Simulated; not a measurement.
# Ti2O2CaP2, r2SCAN with spin-orbit coupling: a self-consistent calculation at fixed positions

Program: an electronic-structure code (development build), plane waves with its own PAW datasets. The cell is a known structure type with other elements put in, at an estimated volume. It was generated, and needn't be a real material.

## Input

Lengths are in Å, energies in eV and positions fractional. Keys for the starting density, mixing and convergence are left out.

```yaml
crystal:
  lattice:
    - [2.568508, 4.448785, 0.0]
    - [-2.568508, 4.448785, 0.0]
    - [0.0, 0.0, 7.606354]
  atoms:
    - { symbol: Ti, position: [0.6667, 0.6666, 0.7], spin: 1, spin_axis: [0.5, 0.86603, 0.0] }
    - { symbol: Ti, position: [0.3333, 0.3334, 0.3], spin: 1, spin_axis: [0.5, 0.86603, 0.0] }
    - { symbol: O, position: [0.6667, 0.6666, 0.45] }
    - { symbol: O, position: [0.3333, 0.3334, 0.55] }
    - { symbol: Ca, position: [0.0, 0.0, 0.0] }
    - { symbol: P, position: [0.6667, 0.6666, 0.25] }
    - { symbol: P, position: [0.3333, 0.3334, 0.75] }
kpoints:
  mp_grid: { grid: [4, 4, 3], shift: [0.0, 0.0, 0.5] }
magnetization:
  noncollinear: true
  spin_orbit: true
scf:
  occupations: { method: fermi_dirac, width: 0.0107 }
hamiltonian:
  pseudopotentials: { kind: paw_fr }
  xc: r2scan
basis:
  ecutwfc: 500
```

## Result

- Free energy: -9482.8846 eV per cell, -1354.6978 eV per atom (its zero depends on the PAW datasets)
- Energy extrapolated to zero smearing: -9482.8841 eV per cell
- Valence electrons: 56
- k-points at the start of the run: 26
- Spin: spinor wavefunctions
- Total spin moment of the cell: about (2.0, 3.5, 0.0) μB

Electrons near each atom are the smooth valence density's integral over a sphere (radii in Å: Ti 1.40, O 0.95, Ca 1.40, P 1.39). The spheres may overlap, only waves up to 11 Å⁻¹ are summed, and the values aren't ionic charges. The spin moments are the program's own, under a smooth weight round each atom that overlaps its neighbours', so an atom can show some of a neighbour's spin and they needn't add up to the total.

| Atom | Electrons | Spin moment (x, y, z), μB |
|---|---|---|
| Ti 1 | 10.76 | 0.68, 1.18, 0.00 |
| Ti 2 | 10.76 | 0.68, 1.18, 0.00 |
| O 3 | 5.96 | 0.03, 0.05, 0.00 |
| O 4 | 5.96 | 0.03, 0.05, 0.00 |
| Ca 5 | 8.25 | 0.04, 0.07, 0.00 |
| P 6 | 5.65 | -0.03, -0.06, 0.00 |
| P 7 | 5.65 | -0.03, -0.06, 0.00 |

Long-wave Fourier components of the smooth valence density, as its integral over the cell times exp(-iG·r), in electrons:

| h k l | d, Å | Re | Im |
|---|---|---|---|
| 0 0 1 | 7.606 | -8.81 | 0.00 |
| 0 1 0 | 4.449 | -10.4 | 0.00 |
| 1 0 0 | 4.449 | -10.4 | 0.00 |
| 1 1 0 | 4.449 | -10.4 | 0.00 |
| 0 1 1 | 3.840 | 7.29 | 0.00 |
| 0 1 -1 | 3.840 | 20.8 | 0.00 |
| 1 0 1 | 3.840 | 7.28 | 0.00 |
| 1 0 -1 | 3.840 | 20.8 | 0.00 |
| 1 1 1 | 3.840 | 20.8 | 0.00 |
| 1 1 -1 | 3.840 | 7.28 | 0.00 |
| 0 0 2 | 3.803 | -4.61 | 0.00 |
| 0 1 2 | 2.891 | 12.2 | 0.00 |
| 0 1 -2 | 2.891 | 6.16 | 0.00 |
| 1 0 2 | 2.891 | 12.2 | 0.00 |

This state isn't known to be the ground state.
